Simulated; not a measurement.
# S8CuFeCr4Mg, a composed functional: a self-consistent calculation at fixed positions

Program: an electronic-structure code (development build), plane waves with its own PAW datasets. The cell is a crystal's, with a point defect. It was generated, and needn't be a real material.

## Input

Lengths are in Å, energies in eV and positions fractional. Keys for the starting density, mixing and convergence are left out.

```yaml
crystal:
  lattice:
    - [-0.044329, 5.057675, 4.966502]
    - [5.044949, -0.083382, 5.005555]
    - [5.02317, 5.07495, -0.061603]
  atoms:
    - { symbol: S, position: [0.621798, 0.647303, 0.600995] }
    - { symbol: S, position: [0.166281, 0.606679, 0.595419] }
    - { symbol: S, position: [0.63788, 0.583322, 0.163718] }
    - { symbol: S, position: [0.615365, 0.158289, 0.657695] }
    - { symbol: S, position: [0.146438, 0.110394, 0.117311] }
    - { symbol: S, position: [0.628098, 0.117088, 0.126482] }
    - { symbol: S, position: [0.136507, 0.16179, 0.588746] }
    - { symbol: S, position: [0.123118, 0.622056, 0.149791] }
    - { symbol: Cu, position: [0.769337, 0.742291, 0.776469] }
    - { symbol: Fe, position: [0.993028, 0.974507, 0.005699] }
    - { symbol: Cr, position: [0.413701, 0.364342, 0.357061] }
    - { symbol: Cr, position: [0.902503, 0.381034, 0.365291] }
    - { symbol: Cr, position: [0.377029, 0.365421, 0.890373] }
    - { symbol: Cr, position: [0.364887, 0.876721, 0.374366] }
    - { symbol: Mg, position: [0.827531, 0.784537, 0.338874] }
kpoints:
  mp_grid: { grid: [3, 3, 3], shift: [0.0, 0.5, 0.5] }
magnetization:
  spin_polarized: false
scf:
  occupations: { method: fermi_dirac }
  lower_state_search: "off"
hamiltonian:
  pseudopotentials: { kind: paw }
  xc:
    exchange: { pbe: { weight: 1.0, kappa: 1.297, mu: 0.2779 } }
    correlation: { pbe: { weight: 1.0, beta: 0.0364 } }
total_charge: -2
basis:
  ecutwfc: 420
```

## Result

- Free energy: -34098.7929 eV per cell, -2273.2529 eV per atom (its zero depends on the PAW datasets)
- Energy extrapolated to zero smearing: -34098.4110 eV per cell
- Valence electrons: 151
- k-points at the start of the run: 14
- Spin: not polarised

Electrons near each atom are the smooth valence density's integral over a sphere (radii in Å: S 1.32, Cu 1.40, Fe 1.40, Cr 1.40, Mg 1.40). The spheres may overlap, only waves up to 11 Å⁻¹ are summed, and the values aren't ionic charges.

| Atom | Electrons |
|---|---|
| S 1 | 5.79 |
| S 2 | 5.51 |
| S 3 | 5.60 |
| S 4 | 5.50 |
| S 5 | 5.47 |
| S 6 | 5.70 |
| S 7 | 5.50 |
| S 8 | 5.90 |
| Cu 9 | 18.65 |
| Fe 10 | 16.34 |
| Cr 11 | 13.54 |
| Cr 12 | 13.54 |
| Cr 13 | 13.38 |
| Cr 14 | 13.38 |
| Mg 15 | 10.88 |

Long-wave Fourier components of the smooth valence density, as its integral over the cell times exp(-iG·r), in electrons:

| h k l | d, Å | Re | Im |
|---|---|---|---|
| 0 1 0 | 5.897 | -3.11 | 8.26 |
| 0 0 1 | 5.865 | -4.76 | -13.2 |
| 1 0 0 | 5.838 | 1.65 | 7.35 |
| 1 1 1 | 5.770 | 1.28 | 7.02 |
| 1 0 1 | 5.107 | 0.40 | -2.56 |
| 0 1 1 | 5.056 | 4.82 | -2.56 |
| 1 1 0 | 5.016 | -10.4 | 9.85 |
| 1 -1 0 | 3.617 | 34.9 | -9.81 |
| 0 1 -1 | 3.615 | 21.1 | -1.38 |
| 1 1 2 | 3.570 | 24.4 | -13.7 |
| 1 0 -1 | 3.569 | 20.3 | 2.17 |
| 1 2 1 | 3.553 | 26.4 | 9.07 |
| 2 1 1 | 3.543 | 28.8 | 10.5 |
| 1 -1 1 | 3.099 | 21.7 | 18.6 |

This state isn't known to be the ground state.
